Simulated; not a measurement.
# Yb4Ir4Ge4, PBE: a self-consistent calculation at fixed positions

Program: an electronic-structure code (development build), plane waves with its own PAW datasets. The cell is a crystal's, with a point defect. It was generated, and needn't be a real material.

## Input

Lengths are in Å, energies in eV and positions fractional. Keys for the starting density, mixing and convergence are left out.

```yaml
crystal:
  lattice:
    - [6.56347, 0.022177, -0.012833]
    - [0.01393, 4.267, -0.0207]
    - [-0.014479, -0.037179, 7.21309]
  atoms:
    - { symbol: Yb, position: [0.98667, 0.27538, 0.686013] }
    - { symbol: Yb, position: [0.518295, 0.762339, 0.192167] }
    - { symbol: Yb, position: [0.483191, 0.280301, 0.831378] }
    - { symbol: Yb, position: [0.002737, 0.776021, 0.316681] }
    - { symbol: Ir, position: [0.214382, 0.269493, 0.118343] }
    - { symbol: Ge, position: [0.299728, 0.731492, 0.617188] }
    - { symbol: Ge, position: [0.698515, 0.254568, 0.381955] }
    - { symbol: Ge, position: [0.768436, 0.737528, 0.869451] }
    - { symbol: Ir, position: [0.338327, 0.272515, 0.44889] }
    - { symbol: Ir, position: [0.163947, 0.739732, 0.938882] }
    - { symbol: Ir, position: [0.842245, 0.261564, 0.070681] }
    - { symbol: Ge, position: [0.657168, 0.736175, 0.556681] }
kpoints:
  mp_grid: { grid: [3, 4, 3], shift: [0.5, 0.5, 0.0] }
magnetization:
  spin_polarized: false
scf:
  occupations: { method: fermi_dirac }
  lower_state_search: "off"
hamiltonian:
  pseudopotentials: { kind: paw }
  xc: pbe
basis:
  ecutwfc: 420
```

## Result

- Free energy: -120104.5238 eV per cell, -10008.7103 eV per atom (its zero depends on the PAW datasets)
- Energy extrapolated to zero smearing: -120104.2839 eV per cell
- Valence electrons: 220
- k-points at the start of the run: 18
- Spin: not polarised

Electrons near each atom are the smooth valence density's integral over a sphere (radii in Å: Yb 1.40, Ir 1.40, Ge 1.40). The spheres may overlap, only waves up to 11 Å⁻¹ are summed, and the values aren't ionic charges.

| Atom | Electrons |
|---|---|
| Yb 1 | 22.28 |
| Yb 2 | 22.32 |
| Yb 3 | 22.39 |
| Yb 4 | 22.28 |
| Ir 5 | 16.38 |
| Ge 6 | 13.64 |
| Ge 7 | 13.59 |
| Ge 8 | 13.41 |
| Ir 9 | 16.34 |
| Ir 10 | 16.26 |
| Ir 11 | 16.23 |
| Ge 12 | 13.46 |

Long-wave Fourier components of the smooth valence density, as its integral over the cell times exp(-iG·r), in electrons:

| h k l | d, Å | Re | Im |
|---|---|---|---|
| 0 0 1 | 7.213 | 3.57 | -3.46 |
| 1 0 0 | 6.563 | -1.94 | -2.96 |
| 1 0 -1 | 4.864 | -0.21 | -0.96 |
| 1 0 1 | 4.845 | 3.66 | -1.37 |
| 0 1 0 | 4.267 | -10.9 | -2.74 |
| 0 1 -1 | 3.688 | -19.5 | 7.30 |
| 0 1 1 | 3.656 | 18.0 | -12.2 |
| 0 0 2 | 3.606 | -12.5 | 2.05 |
| 1 1 0 | 3.588 | -0.05 | 0.67 |
| 1 -1 0 | 3.567 | 5.41 | 3.79 |
| 2 0 0 | 3.282 | 13.8 | 0.23 |
| 1 1 -1 | 3.226 | -1.42 | 0.41 |
| 1 -1 1 | 3.205 | -4.37 | -2.23 |
| 1 1 1 | 3.199 | 2.74 | -0.16 |

This state isn't known to be the ground state.
